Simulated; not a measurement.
# CuLuF2, r2SCAN: a self-consistent calculation at fixed positions

Program: an electronic-structure code (development build), plane waves with its own PAW datasets. The cell is disordered. It was generated, and needn't be a real material.

## Input

Lengths are in Å, energies in eV and positions fractional. Keys for the starting density, mixing and convergence are left out.

```yaml
crystal:
  lattice:
    - [4.24414, -0.093838, 0.387274]
    - [-0.029253, 4.755288, -0.501956]
    - [-0.391788, 0.907387, 3.695525]
  atoms:
    - { symbol: Cu, position: [0.811216, 0.002686, 0.960597] }
    - { symbol: Lu, position: [0.286726, 0.497261, 0.155499] }
    - { symbol: F, position: [0.816734, 0.721164, 0.508261] }
    - { symbol: F, position: [0.462234, 0.973755, 0.427281] }
kpoints:
  mp_grid: { grid: [4, 4, 5], shift: [0.0, 0.5, 0.5] }
magnetization:
  spin_polarized: false
scf:
  occupations: { method: fermi_dirac }
  lower_state_search: "off"
hamiltonian:
  pseudopotentials: { kind: paw }
  xc: r2scan
basis:
  ecutwfc: 500
```

## Result

- Free energy: -22992.8959 eV per cell, -5748.2240 eV per atom (its zero depends on the PAW datasets)
- Energy extrapolated to zero smearing: -22992.8645 eV per cell
- Valence electrons: 58
- k-points at the start of the run: 40
- Spin: not polarised

Electrons near each atom are the smooth valence density's integral over a sphere (radii in Å: Cu 1.40, Lu 1.40, F 0.96). The spheres may overlap, only waves up to 11 Å⁻¹ are summed, and the values aren't ionic charges.

| Atom | Electrons |
|---|---|
| Cu 1 | 18.09 |
| Lu 2 | 22.44 |
| F 3 | 6.66 |
| F 4 | 6.66 |

Long-wave Fourier components of the smooth valence density, as its integral over the cell times exp(-iG·r), in electrons:

| h k l | d, Å | Re | Im |
|---|---|---|---|
| 0 1 0 | 4.735 | 1.40 | 6.56 |
| 1 0 0 | 4.259 | -1.78 | 0.04 |
| 0 0 1 | 3.790 | 14.6 | -14.2 |
| 1 -1 0 | 3.224 | 8.73 | 27.5 |
| 0 1 1 | 3.175 | 0.63 | 8.73 |
| 1 1 0 | 3.113 | -1.08 | 29.6 |
| 1 0 -1 | 2.852 | 23.0 | -6.85 |
| 1 0 1 | 2.811 | -11.7 | 6.91 |
| 0 1 -1 | 2.782 | 0.78 | -21.1 |
| 1 -1 -1 | 2.590 | -2.18 | 23.6 |
| 1 1 1 | 2.503 | 24.2 | 21.1 |
| 0 2 0 | 2.368 | 27.6 | -0.14 |
| 1 -1 1 | 2.340 | 15.6 | 22.9 |
| 1 1 -1 | 2.318 | 6.83 | 19.5 |

This state isn't known to be the ground state.
